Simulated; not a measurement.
# Lu2CdSnTe4, a composed functional: a self-consistent calculation at fixed positions

Program: an electronic-structure code (development build), plane waves with its own PAW datasets. The cell is a known structure type with other elements put in, at an estimated volume. It was generated, and needn't be a real material.

## Input

Lengths are in Å, energies in eV and positions fractional. Keys for the starting density, mixing and convergence are left out.

```yaml
crystal:
  lattice:
    - [-4.216759, 4.216759, 3.612199]
    - [4.216759, -4.216759, 3.612199]
    - [4.216759, 4.216759, -3.612199]
  atoms:
    - { symbol: Lu, position: [0.5, 0.0, 0.5] }
    - { symbol: Lu, position: [0.0, 0.5, 0.5] }
    - { symbol: Cd, position: [0.5, 0.5, 0.0] }
    - { symbol: Sn, position: [0.0, 0.0, 0.0] }
    - { symbol: Te, position: [0.42166, 0.42166, 0.36418] }
    - { symbol: Te, position: [0.57834, 0.94252, 0.0] }
    - { symbol: Te, position: [0.05748, 0.05748, 0.63582] }
    - { symbol: Te, position: [0.94252, 0.57834, 0.0] }
kpoints:
  mp_grid: { grid: [4, 4, 3], shift: [0.0, 0.0, 0.5] }
magnetization:
  spin_polarized: false
scf:
  occupations: { method: fermi_dirac }
  lower_state_search: "off"
hamiltonian:
  pseudopotentials: { kind: paw }
  xc: { exchange: slater, correlation: pbe }
basis:
  ecutwfc: 420
```

## Result

- Free energy: -69779.3877 eV per cell, -8722.4235 eV per atom (its zero depends on the PAW datasets)
- Energy extrapolated to zero smearing: -69779.3168 eV per cell
- Valence electrons: 148
- k-points at the start of the run: 17
- Spin: not polarised

Electrons near each atom are the smooth valence density's integral over a sphere (radii in Å: Lu 1.40, Cd 1.40, Sn 1.40, Te 1.40). The spheres may overlap, only waves up to 11 Å⁻¹ are summed, and the values aren't ionic charges.

| Atom | Electrons |
|---|---|
| Lu 1 | 22.59 |
| Lu 2 | 22.59 |
| Cd 3 | 18.73 |
| Sn 4 | 12.32 |
| Te 5 | 14.04 |
| Te 6 | 14.04 |
| Te 7 | 14.04 |
| Te 8 | 14.04 |

Long-wave Fourier components of the smooth valence density, as its integral over the cell times exp(-iG·r), in electrons:

| h k l | d, Å | Re | Im |
|---|---|---|---|
| 0 0 1 | 5.963 | -5.21 | 0.00 |
| 1 -1 0 | 5.963 | -5.21 | 0.00 |
| 0 1 0 | 5.487 | -4.50 | 0.00 |
| 0 1 -1 | 5.487 | -4.50 | 0.00 |
| 1 0 0 | 5.487 | -4.50 | 0.00 |
| 1 0 -1 | 5.487 | -4.50 | 0.00 |
| 1 -1 1 | 4.217 | 35.1 | 0.00 |
| 1 -1 -1 | 4.217 | 35.1 | 0.00 |
| 1 1 -1 | 3.612 | 18.7 | 0.00 |
| 0 1 1 | 3.343 | -6.25 | 28.0 |
| 1 0 1 | 3.343 | -6.25 | 28.0 |
| 1 0 -2 | 3.343 | -6.25 | 28.0 |
| 1 -2 0 | 3.343 | -6.26 | 28.0 |
| 1 -2 1 | 3.343 | -6.26 | 28.0 |

This state isn't known to be the ground state.
